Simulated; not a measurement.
# Cu2Pt2, PBE: a self-consistent calculation at fixed positions

Program: an electronic-structure code (development build), plane waves with its own PAW datasets. The cell is a known structure type with other elements put in, at an estimated volume. It was generated, and needn't be a real material.

## Input

Lengths are in Å, energies in eV and positions fractional. Keys for the starting density, mixing and convergence are left out.

```yaml
crystal:
  lattice:
    - [3.90044961, 0.0, 0.0]
    - [0.0, 3.90044961, 0.0]
    - [0.0, 0.0, 3.75576325]
  atoms:
    - { symbol: Cu, position: [0.5, 0.5, 0.0], spin: 1, spin_axis: [-0.43195, -0.69556, 0.57412] }
    - { symbol: Pt, position: [0.0, 0.5, 0.5] }
    - { symbol: Pt, position: [0.5, 0.0, 0.5] }
    - { symbol: Cu, position: [0.0, 0.0, 0.0], spin: 1, spin_axis: [-0.48717, 0.30973, 0.81654] }
kpoints:
  mp_grid: { grid: [5, 5, 5], shift: [0.5, 0.5, 0.0] }
magnetization:
  noncollinear: true
  spin_orbit: false
scf:
  occupations: { method: fermi_dirac }
hamiltonian:
  pseudopotentials: { kind: paw }
  xc: pbe
basis:
  ecutwfc: 420
```

## Result

- Free energy: -38296.8984 eV per cell, -9574.2246 eV per atom (its zero depends on the PAW datasets)
- Energy extrapolated to zero smearing: -38296.8411 eV per cell
- Valence electrons: 74
- k-points at the start of the run: 18
- Spin: spinor wavefunctions, with every site's spin moment under 0.01 μB

Electrons near each atom are the smooth valence density's integral over a sphere (radii in Å: Cu 1.40, Pt 1.40). The spheres may overlap, only waves up to 11 Å⁻¹ are summed, and the values aren't ionic charges.

| Atom | Electrons |
|---|---|
| Cu 1 | 18.60 |
| Pt 2 | 17.05 |
| Pt 3 | 17.05 |
| Cu 4 | 18.60 |

Long-wave Fourier components of the smooth valence density, as the integral over the cell of the density times exp(-iG·r), in electrons:

| h k l | d, Å | Re | Im |
|---|---|---|---|
| 0 0 1 | 3.756 | 5.94 | 0.00 |
| 1 1 0 | 2.758 | 8.00 | 0.00 |
| 1 -1 0 | 2.758 | 8.00 | 0.00 |
| 1 1 1 | 2.223 | 39.6 | 0.00 |
| 1 1 -1 | 2.223 | 39.6 | 0.00 |
| 1 -1 1 | 2.223 | 39.6 | 0.00 |
| 1 -1 -1 | 2.223 | 39.6 | 0.00 |
| 0 2 0 | 1.950 | 34.5 | 0.00 |
| 2 0 0 | 1.950 | 34.5 | 0.00 |
| 0 0 2 | 1.878 | 32.9 | 0.00 |
| 0 2 1 | 1.731 | 10.4 | 0.00 |
| 0 2 -1 | 1.731 | 10.4 | 0.00 |
| 2 0 1 | 1.731 | 10.4 | 0.00 |
| 2 0 -1 | 1.731 | 10.4 | 0.00 |

This state isn't known to be the ground state.
